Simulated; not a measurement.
# CuPdSb2, a composed functional: a self-consistent calculation at fixed positions

Program: an electronic-structure code (development build), plane waves with its own PAW datasets. The cell is a known structure type with other elements put in, then strained and with its atoms displaced. It was generated, and needn't be a real material.

## Input

Lengths are in Å, energies in eV and positions fractional. Keys for the starting density, mixing and convergence are left out.

```yaml
crystal:
  lattice:
    - [4.136231, -0.016286, 0.010885]
    - [-2.08222, 3.600989, 0.000167]
    - [0.013807, 0.008215, 5.211141]
  atoms:
    - { symbol: Cu, position: [0.005314, 0.015956, 0.962813] }
    - { symbol: Pd, position: [0.049067, 0.039447, 0.501469] }
    - { symbol: Sb, position: [0.320629, 0.66328, 0.300593] }
    - { symbol: Sb, position: [0.675519, 0.338324, 0.707405] }
kpoints:
  mp_grid: { grid: [5, 5, 4], shift: [0.0, 0.5, 0.0] }
magnetization:
  spin_polarized: false
scf:
  occupations: { method: fermi_dirac }
  lower_state_search: "off"
hamiltonian:
  pseudopotentials: { kind: paw }
  xc: { exchange: r2scan, correlation: pbesol }
basis:
  ecutwfc: 500
```

## Result

- Free energy: -26646.6237 eV per cell, -6661.6559 eV per atom (its zero depends on the PAW datasets)
- Energy extrapolated to zero smearing: -26646.5993 eV per cell
- Valence electrons: 67
- k-points at the start of the run: 51
- Spin: not polarised

Electrons near each atom are the smooth valence density's integral over a sphere (radii in Å: Cu 1.40, Pd 1.40, Sb 1.40). The spheres may overlap, only waves up to 11 Å⁻¹ are summed, and the values aren't ionic charges.

| Atom | Electrons |
|---|---|
| Cu 1 | 18.59 |
| Pd 2 | 17.85 |
| Sb 3 | 13.24 |
| Sb 4 | 13.28 |

Long-wave Fourier components of the smooth valence density, as its integral over the cell times exp(-iG·r), in electrons:

| h k l | d, Å | Re | Im |
|---|---|---|---|
| 0 0 1 | 5.211 | -5.67 | 4.31 |
| 1 -1 0 | 3.597 | 18.0 | 0.06 |
| 0 1 0 | 3.593 | 17.8 | -4.77 |
| 1 0 0 | 3.572 | 19.3 | -4.63 |
| 1 -1 1 | 2.964 | 19.2 | 4.99 |
| 0 1 1 | 2.962 | 20.1 | 4.38 |
| 1 -1 -1 | 2.956 | -8.72 | -2.30 |
| 1 0 1 | 2.955 | -9.61 | 6.72 |
| 0 1 -1 | 2.954 | -9.19 | -2.24 |
| 1 0 -1 | 2.938 | 20.1 | 0.20 |
| 0 0 2 | 2.606 | 9.41 | 6.62 |
| 1 -1 2 | 2.113 | 17.9 | 5.45 |
| 0 1 2 | 2.112 | 18.3 | 2.19 |
| 1 0 2 | 2.111 | 29.1 | 2.02 |

This state isn't known to be the ground state.
